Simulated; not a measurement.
# Ti2As2, r2SCAN +U: a self-consistent calculation at fixed positions

Program: an electronic-structure code (development build), plane waves with its own PAW datasets. The cell is a known structure type with other elements put in, at an estimated volume. It was generated, and needn't be a real material.

## Input

Lengths are in Å, energies in eV and positions fractional. Keys for the starting density, mixing and convergence are left out.

```yaml
crystal:
  lattice:
    - [5.30135397, 2.65067698, 2.65067698]
    - [2.65067698, 5.30135397, 2.65067698]
    - [2.65067698, 2.65067698, 5.30135397]
  atoms:
    - { symbol: Ti, position: [0.0, 0.0, 0.0], spin: 1.0 }
    - { symbol: Ti, position: [0.5, 0.5, 0.5], spin: -1.0 }
    - { symbol: As, position: [0.25, 0.25, 0.25] }
    - { symbol: As, position: [0.75, 0.75, 0.75] }
kpoints:
  mp_grid: { grid: [6, 6, 6], shift: [0.5, 0.5, 0.5] }
magnetization:
  spin_polarized: true
scf:
  occupations: { method: gaussian, width: 0.0854 }
hamiltonian:
  pseudopotentials: { kind: paw }
  xc: r2scan
  hubbard:
    projectors: all-electron-ortho-atomic
    sites: [{ species: Ti, l: d, u_eff: 3.18 }]
basis:
  ecutwfc: 500
```

## Result

- Free energy: -14736.7160 eV per cell, -3684.1790 eV per atom (its zero depends on the PAW datasets)
- Energy extrapolated to zero smearing: -14736.7153 eV per cell
- Valence electrons: 54
- k-points at the start of the run: 108 (the crystal's symmetry wasn't imposed)
- Spin: collinear
- Total spin moment of the cell: about 0.0 μB

Electrons near each atom are the smooth valence density's integral over a sphere (radii in Å: Ti 1.40, As 1.40). The spheres may overlap, only waves up to 11 Å⁻¹ are summed, and the values aren't ionic charges. The spin moments are the program's own, from other spheres that don't overlap.

| Atom | Electrons | Spin moment, μB |
|---|---|---|
| Ti 1 | 10.73 | 1.00 |
| Ti 2 | 10.73 | -1.00 |
| As 3 | 14.46 | 0.00 |
| As 4 | 14.46 | 0.00 |

Long-wave Fourier components of the smooth valence density, as the integral over the cell of the density times exp(-iG·r), in electrons:

| h k l | d, Å | Re | Im |
|---|---|---|---|
| 0 1 1 | 3.061 | -5.83 | 0.00 |
| 1 0 1 | 3.061 | -5.97 | 0.00 |
| 1 1 0 | 3.061 | -5.97 | 0.00 |
| 2 2 2 | 3.061 | -5.83 | 0.00 |
| 1 2 1 | 2.651 | 31.6 | 0.00 |
| 2 1 1 | 2.651 | 31.4 | 0.00 |
| 1 1 2 | 2.651 | 31.6 | 0.00 |
| 1 -1 0 | 1.874 | 22.1 | 0.00 |
| 0 1 -1 | 1.874 | 21.8 | 0.00 |
| 1 0 -1 | 1.874 | 22.1 | 0.00 |
| 2 3 3 | 1.874 | 22.5 | 0.00 |
| 3 2 3 | 1.874 | 22.1 | 0.00 |
| 3 3 2 | 1.874 | 22.1 | 0.00 |
| 0 2 0 | 1.598 | -4.14 | 0.00 |

This state isn't known to be the ground state.
